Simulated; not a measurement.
# NaTe3Sc2, PBE: a self-consistent calculation at fixed positions

Program: an electronic-structure code (development build), plane waves with its own PAW datasets. The system is an isolated atom, molecule or cluster in a periodic box.

## Input

Lengths are in Å, energies in eV and positions fractional. Keys for the starting density, mixing and convergence are left out.

```yaml
crystal:
  lattice:
    - [15.012771, 0.0, 0.0]
    - [0.0, 14.343946, 0.0]
    - [0.0, 0.0, 13.553143]
  atoms:
    - { symbol: Na, position: [0.437464632, 0.349655332, 0.557030907] }
    - { symbol: Te, position: [0.557352342, 0.515129726, 0.62994288] }
    - { symbol: Sc, position: [0.665921956, 0.508919623, 0.455332634] }
    - { symbol: Sc, position: [0.445258069, 0.650344668, 0.542813208] }
    - { symbol: Te, position: [0.555367959, 0.367894401, 0.37005712] }
    - { symbol: Te, position: [0.334078044, 0.51245024, 0.453744859] }
kpoints:
  mp_grid: { grid: [1, 1, 1], shift: [0.0, 0.0, 0.0] }
magnetization:
  spin_polarized: true
scf:
  occupations: { method: fermi_dirac }
hamiltonian:
  pseudopotentials: { kind: paw }
  xc: pbe
basis:
  ecutwfc: 420
```

## Result

- Free energy: -26696.4664 eV per cell, -4449.4111 eV per atom (its zero depends on the PAW datasets)
- Energy extrapolated to zero smearing: -26696.4186 eV per cell
- Valence electrons: 79
- k-points at the start of the run: 1
- Spin: collinear
- Total spin moment of the cell: about 1.0 μB

Electrons near each atom are the smooth valence density's integral over a sphere (radii in Å: Na 1.40, Te 1.40, Sc 1.40). The spheres may overlap, only waves up to 11 Å⁻¹ are summed, and the values aren't ionic charges. The spin moments are the program's own, from other spheres that don't overlap.

| Atom | Electrons | Spin moment, μB |
|---|---|---|
| Na 1 | 8.18 | 0.00 |
| Te 2 | 14.14 | -0.01 |
| Sc 3 | 9.34 | 0.33 |
| Sc 4 | 9.36 | 0.30 |
| Te 5 | 14.04 | -0.04 |
| Te 6 | 14.04 | -0.04 |

Long-wave Fourier components of the smooth valence density, as its integral over the cell times exp(-iG·r), in electrons:

| h k l | d, Å | Re | Im |
|---|---|---|---|
| 1 0 0 | 15.013 | -60.8 | -0.51 |
| 0 1 0 | 14.344 | -63.8 | -6.98 |
| 0 0 1 | 13.553 | -64.5 | -1.80 |
| 1 1 0 | 10.371 | 51.5 | 6.85 |
| 1 -1 0 | 10.371 | 43.2 | -7.38 |
| 1 0 1 | 10.060 | 48.8 | 2.05 |
| 1 0 -1 | 10.060 | 48.1 | 4.78 |
| 0 1 1 | 9.851 | 43.5 | 3.93 |
| 0 1 -1 | 9.851 | 60.9 | 3.45 |
| 1 1 1 | 8.236 | -30.8 | -7.07 |
| 1 1 -1 | 8.236 | -50.2 | -5.29 |
| 1 -1 1 | 8.236 | -41.1 | 8.19 |
| 1 -1 -1 | 8.236 | -28.0 | -4.30 |
| 2 0 0 | 7.506 | 23.6 | -3.29 |

This state isn't known to be the ground state.
